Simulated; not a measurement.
# O7Zn2V2Cu, PBE +U: a self-consistent calculation at fixed positions

Program: an electronic-structure code (development build), plane waves with its own PAW datasets. The cell is a crystal's, with a point defect. It was generated, and needn't be a real material.

## Input

Lengths are in Å, energies in eV and positions fractional. Keys for the starting density, mixing and convergence are left out.

```yaml
crystal:
  lattice:
    - [3.617566, 4.3848, 0.011998]
    - [3.584919, -4.357983, 0.113267]
    - [1.552982, 0.063448, -4.971432]
  atoms:
    - { symbol: O, position: [0.40106, 0.410493, 0.80367] }
    - { symbol: O, position: [0.599708, 0.590778, 0.196904] }
    - { symbol: O, position: [0.376447, 0.062679, 0.288937] }
    - { symbol: O, position: [0.946069, 0.633214, 0.705292] }
    - { symbol: O, position: [0.625216, 0.938651, 0.706801] }
    - { symbol: O, position: [0.069066, 0.368757, 0.286319] }
    - { symbol: Zn, position: [0.312137, 0.684765, 0.498414] }
    - { symbol: Zn, position: [0.684655, 0.330765, 0.497707] }
    - { symbol: V, position: [0.221512, 0.215557, 0.08447], spin: 2.0 }
    - { symbol: V, position: [0.789226, 0.781551, 0.912589], spin: -2.0 }
    - { symbol: O, position: [0.000332, 0.991005, 0.006853] }
    - { symbol: Cu, position: [0.769185, 0.287317, 0.036696], spin: 1.0 }
kpoints:
  mp_grid: { grid: [4, 4, 4], shift: [0.0, 0.5, 0.0] }
magnetization:
  spin_polarized: true
scf:
  occupations: { method: fermi_dirac, width: 0.0417 }
hamiltonian:
  pseudopotentials: { kind: paw }
  xc: pbe
  hubbard:
    sites:
      - { species: Cu, l: d, u_eff: 3.53 }
      - { species: V, l: d, u_eff: 1.45 }
    projectors: all-electron-ortho-atomic
basis:
  ecutwfc: 420
```

## Result

- Free energy: -23058.2991 eV per cell, -1921.5249 eV per atom (its zero depends on the PAW datasets)
- Energy extrapolated to zero smearing: -23058.2961 eV per cell
- Valence electrons: 111
- k-points at the start of the run: 32
- Spin: collinear
- Total spin moment of the cell: about -1.0 μB

Electrons near each atom are the smooth valence density's integral over a sphere (radii in Å: O 0.95, Zn 1.40, V 1.40, Cu 1.40). The spheres may overlap, only waves up to 11 Å⁻¹ are summed, and the values aren't ionic charges. The spin moments are the program's own, from other spheres that don't overlap.

| Atom | Electrons | Spin moment, μB |
|---|---|---|
| O 1 | 5.72 | 0.01 |
| O 2 | 5.72 | 0.01 |
| O 3 | 5.66 | 0.01 |
| O 4 | 5.72 | 0.01 |
| O 5 | 5.60 | 0.02 |
| O 6 | 5.70 | 0.01 |
| Zn 7 | 10.95 | -0.01 |
| Zn 8 | 11.06 | -0.02 |
| V 9 | 14.76 | -0.29 |
| V 10 | 14.63 | -0.37 |
| O 11 | 5.82 | 0.04 |
| Cu 12 | 18.34 | -0.02 |

Long-wave Fourier components of the smooth valence density, as its integral over the cell times exp(-iG·r), in electrons:

| h k l | d, Å | Re | Im |
|---|---|---|---|
| 1 0 0 | 5.423 | -2.54 | 16.5 |
| 0 1 0 | 5.421 | -9.70 | -16.0 |
| 0 0 1 | 4.997 | 17.8 | -4.31 |
| 1 -1 0 | 4.370 | -1.07 | -3.59 |
| 1 0 1 | 4.200 | 3.52 | 15.4 |
| 0 1 1 | 4.122 | -9.73 | -15.0 |
| 1 1 0 | 3.456 | 6.63 | -4.84 |
| 0 1 -1 | 3.346 | 26.6 | -15.5 |
| 1 -1 1 | 3.328 | 20.5 | 1.39 |
| 1 1 1 | 3.312 | -27.6 | -7.55 |
| 1 0 -1 | 3.307 | 23.4 | 14.5 |
| 1 -1 -1 | 3.252 | 21.8 | -5.01 |
| 2 0 0 | 2.711 | -25.6 | 3.47 |
| 0 2 0 | 2.710 | -23.1 | 7.39 |

This state isn't known to be the ground state.
